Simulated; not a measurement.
# B2Co2, a composed functional: a self-consistent calculation at fixed positions

Program: an electronic-structure code (development build), plane waves with its own PAW datasets. The cell is a known structure type with other elements put in, at an estimated volume. It was generated, and needn't be a real material.

## Input

Lengths are in Å, energies in eV and positions fractional. Keys for the starting density, mixing and convergence are left out.

```yaml
crystal:
  lattice:
    - [2.9573193, 0.0, 0.0]
    - [1.47865965, -3.89698331, 0.0]
    - [0.0, 0.0, -2.84284205]
  atoms:
    - { symbol: B, position: [0.44, 0.12, 0.75] }
    - { symbol: B, position: [0.56, 0.88, 0.25] }
    - { symbol: Co, position: [0.146, 0.708, 0.75] }
    - { symbol: Co, position: [0.854, 0.292, 0.25] }
kpoints:
  mp_grid: { grid: [6, 5, 6], shift: [0.0, 0.0, 0.5] }
magnetization:
  spin_polarized: false
scf:
  occupations: { method: fermi_dirac }
  lower_state_search: "off"
hamiltonian:
  pseudopotentials: { kind: paw }
  xc: { exchange: r2scan, correlation: pbe }
basis:
  ecutwfc: 500
```

## Result

- Free energy: -10575.5465 eV per cell, -2643.8866 eV per atom (its zero depends on the PAW datasets)
- Energy extrapolated to zero smearing: -10575.4957 eV per cell
- Valence electrons: 40
- k-points at the start of the run: 48
- Spin: not polarised

Electrons near each atom are the smooth valence density's integral over a sphere (radii in Å: B 1.15, Co 1.39). The spheres may overlap, only waves up to 11 Å⁻¹ are summed, and the values aren't ionic charges.

| Atom | Electrons |
|---|---|
| B 1 | 3.46 |
| B 2 | 3.46 |
| Co 3 | 17.35 |
| Co 4 | 17.35 |

Long-wave Fourier components of the smooth valence density, as the integral over the cell of the density times exp(-iG·r), in electrons:

| h k l | d, Å | Re | Im |
|---|---|---|---|
| 0 1 0 | 3.897 | -4.60 | 0.00 |
| 1 0 0 | 2.765 | 12.4 | 0.00 |
| 1 1 0 | 2.765 | 12.4 | 0.00 |
| 0 1 1 | 2.297 | -19.6 | 0.00 |
| 0 1 -1 | 2.297 | 19.6 | 0.00 |
| 1 0 1 | 1.982 | 15.4 | 0.00 |
| 1 0 -1 | 1.982 | -15.4 | 0.00 |
| 1 1 1 | 1.982 | -15.4 | 0.00 |
| 1 1 -1 | 1.982 | 15.4 | 0.00 |
| 1 2 0 | 1.952 | -17.7 | 0.00 |
| 1 -1 0 | 1.952 | -17.7 | 0.00 |
| 0 2 0 | 1.948 | -16.1 | 0.00 |
| 1 2 1 | 1.609 | -6.05 | 0.00 |
| 1 2 -1 | 1.609 | 6.05 | 0.00 |

This state isn't known to be the ground state. Spin polarisation was switched off, and a magnetic state may lie much lower.
